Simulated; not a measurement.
# Fe2Sn2Cu4S8Au, a composed functional: a self-consistent calculation at fixed positions

Program: an electronic-structure code (development build), plane waves with its own PAW datasets. The cell is a crystal's, with a point defect. It was generated, and needn't be a real material.

## Input

Lengths are in Å, energies in eV and positions fractional. Keys for the starting density, mixing and convergence are left out.

```yaml
crystal:
  lattice:
    - [-2.714941, 2.786165, 5.719131]
    - [5.502568, 0.068221, 0.002273]
    - [2.851384, 8.194346, -5.566103]
  atoms:
    - { symbol: Fe, position: [0.02098, 0.968028, 0.017916], spin: 4.0 }
    - { symbol: Fe, position: [0.515841, 0.930899, 0.54406], spin: 4.0 }
    - { symbol: Sn, position: [0.278644, 0.513692, 0.213567] }
    - { symbol: Sn, position: [0.742459, 0.461414, 0.771991] }
    - { symbol: Cu, position: [0.375046, 0.773582, 0.897653], spin: 1.0 }
    - { symbol: Cu, position: [0.857071, 0.778615, 0.37796], spin: 1.0 }
    - { symbol: Cu, position: [0.072483, 0.234886, 0.631955], spin: 1.0 }
    - { symbol: Cu, position: [0.634434, 0.245031, 0.11755], spin: 1.0 }
    - { symbol: S, position: [0.310968, 0.335268, 0.053673] }
    - { symbol: S, position: [0.813426, 0.355756, 0.545716] }
    - { symbol: S, position: [0.185318, 0.088629, 0.457473] }
    - { symbol: S, position: [0.648727, 0.095183, 0.932106] }
    - { symbol: S, position: [0.086768, 0.854359, 0.788719] }
    - { symbol: S, position: [0.55776, 0.852176, 0.331779] }
    - { symbol: S, position: [0.432305, 0.624967, 0.706866] }
    - { symbol: S, position: [0.933317, 0.629068, 0.210816] }
    - { symbol: Au, position: [0.698337, 0.893865, 0.780744] }
kpoints:
  mp_grid: { grid: [3, 4, 2], shift: [0.5, 0.5, 0.5] }
magnetization:
  spin_polarized: true
scf:
  occupations: { method: fermi_dirac }
hamiltonian:
  pseudopotentials: { kind: paw }
  xc: { exchange: pbe, correlation: lyp }
total_charge: -1
basis:
  ecutwfc: 420
```

## Result

- Free energy: -67852.6515 eV per cell, -3991.3324 eV per atom (its zero depends on the PAW datasets)
- Energy extrapolated to zero smearing: -67852.5285 eV per cell
- Valence electrons: 204
- k-points at the start of the run: 12
- Spin: collinear

Electrons near each atom are the smooth valence density's integral over a sphere (radii in Å: Fe 1.40, Sn 1.40, Cu 1.40, S 1.32, Au 1.40). The spheres may overlap, only waves up to 11 Å⁻¹ are summed, and the values aren't ionic charges. The spin moments are the program's own, from other spheres that don't overlap.

| Atom | Electrons | Spin moment, μB |
|---|---|---|
| Fe 1 | 15.37 | 2.72 |
| Fe 2 | 15.85 | 2.51 |
| Sn 3 | 12.35 | -0.03 |
| Sn 4 | 12.63 | -0.02 |
| Cu 5 | 19.07 | 0.02 |
| Cu 6 | 18.72 | 0.05 |
| Cu 7 | 18.79 | 0.04 |
| Cu 8 | 18.44 | 0.03 |
| S 9 | 5.62 | 0.00 |
| S 10 | 5.51 | 0.03 |
| S 11 | 5.25 | 0.07 |
| S 12 | 5.94 | 0.01 |
| S 13 | 5.50 | 0.00 |
| S 14 | 5.46 | 0.01 |
| S 15 | 6.24 | 0.04 |
| S 16 | 5.37 | 0.03 |
| Au 17 | 18.64 | 0.04 |

Long-wave Fourier components of the smooth valence density, as its integral over the cell times exp(-iG·r), in electrons:

| h k l | d, Å | Re | Im |
|---|---|---|---|
| 0 0 1 | 9.779 | 9.32 | 20.8 |
| 1 0 0 | 6.314 | -6.68 | 20.9 |
| 1 0 -1 | 5.680 | -8.18 | -1.31 |
| 1 0 1 | 4.995 | -16.8 | -12.6 |
| 0 1 0 | 4.952 | 26.1 | 17.5 |
| 1 -1 -1 | 4.951 | 14.9 | -4.42 |
| 0 0 2 | 4.890 | -3.97 | -4.99 |
| 0 1 1 | 4.866 | -6.20 | 12.9 |
| 1 -1 0 | 4.773 | 1.38 | 21.0 |
| 1 0 -2 | 4.159 | 11.3 | -10.8 |
| 1 -1 -2 | 4.130 | -10.7 | -17.8 |
| 0 1 -1 | 4.074 | 3.09 | -15.7 |
| 0 1 2 | 3.934 | -30.9 | 0.56 |
| 1 -1 1 | 3.838 | -35.8 | -16.9 |

This state isn't known to be the ground state.
